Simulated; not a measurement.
# Zn2Al4Se8, a composed functional: a self-consistent calculation at fixed positions

Program: an electronic-structure code (development build), plane waves with its own PAW datasets. The cell is disordered. It was generated, and needn't be a real material.

## Input

Lengths are in Å, energies in eV and positions fractional. Keys for the starting density, mixing and convergence are left out.

```yaml
crystal:
  lattice:
    - [7.689677, 0.787684, 0.466946]
    - [-0.507579, 7.099186, -0.108582]
    - [1.528048, -0.008143, 6.817204]
  atoms:
    - { symbol: Zn, position: [0.234473, 0.461568, 0.395525] }
    - { symbol: Zn, position: [0.140599, 0.872194, 0.978228] }
    - { symbol: Al, position: [0.630177, 0.298215, 0.346616] }
    - { symbol: Al, position: [0.699367, 0.518923, 0.693249] }
    - { symbol: Se, position: [0.554382, 0.917077, 0.696009] }
    - { symbol: Se, position: [0.456719, 0.690045, 0.068828] }
    - { symbol: Se, position: [0.029202, 0.267466, 0.141521] }
    - { symbol: Se, position: [0.459383, 0.275911, 0.007012] }
    - { symbol: Se, position: [0.278539, 0.016431, 0.321737] }
    - { symbol: Se, position: [0.772431, 0.015279, 0.98093] }
    - { symbol: Se, position: [0.249879, 0.199911, 0.717588] }
    - { symbol: Se, position: [0.83626, 0.608687, 0.055621] }
    - { symbol: Al, position: [0.949573, 0.763968, 0.406657] }
    - { symbol: Al, position: [0.919336, 0.162519, 0.571322] }
kpoints:
  mp_grid: { grid: [3, 3, 3], shift: [0.5, 0.5, 0.0] }
magnetization:
  spin_polarized: false
scf:
  occupations: { method: fermi_dirac }
  lower_state_search: "off"
hamiltonian:
  pseudopotentials: { kind: paw }
  xc: { exchange: { rpw86: 0.11, b88: 0.89 }, correlation: lyp }
basis:
  ecutwfc: 420
```

## Result

- Free energy: -52684.8742 eV per cell, -3763.2053 eV per atom (its zero depends on the PAW datasets)
- Energy extrapolated to zero smearing: -52684.7202 eV per cell
- Valence electrons: 164
- k-points at the start of the run: 14
- Spin: not polarised

Electrons near each atom are the smooth valence density's integral over a sphere (radii in Å: Zn 1.40, Al 1.40, Se 1.40). The spheres may overlap, only waves up to 11 Å⁻¹ are summed, and the values aren't ionic charges.

| Atom | Electrons |
|---|---|
| Zn 1 | 10.91 |
| Zn 2 | 10.85 |
| Al 3 | 1.64 |
| Al 4 | 1.69 |
| Se 5 | 14.74 |
| Se 6 | 14.73 |
| Se 7 | 14.76 |
| Se 8 | 14.76 |
| Se 9 | 14.76 |
| Se 10 | 14.74 |
| Se 11 | 14.74 |
| Se 12 | 14.76 |
| Al 13 | 1.65 |
| Al 14 | 1.69 |

Long-wave Fourier components of the smooth valence density, as its integral over the cell times exp(-iG·r), in electrons:

| h k l | d, Å | Re | Im |
|---|---|---|---|
| 1 0 0 | 7.438 | -11.0 | -21.7 |
| 0 1 0 | 7.109 | 21.3 | -12.0 |
| 0 0 1 | 6.709 | 47.7 | -11.6 |
| 1 0 1 | 5.854 | -9.47 | 5.09 |
| 1 1 0 | 5.245 | -27.6 | -13.0 |
| 1 -1 0 | 5.039 | 14.4 | 4.82 |
| 0 1 -1 | 4.984 | 0.08 | -10.7 |
| 0 1 1 | 4.781 | -0.02 | 24.9 |
| 1 -1 1 | 4.529 | 5.86 | -1.75 |
| 1 1 1 | 4.508 | 1.01 | -10.9 |
| 1 0 -1 | 4.411 | 10.9 | 36.0 |
| 1 1 -1 | 3.837 | 27.0 | 15.5 |
| 2 0 0 | 3.719 | -9.67 | 7.62 |
| 2 0 1 | 3.719 | 33.1 | 13.8 |

This state isn't known to be the ground state.
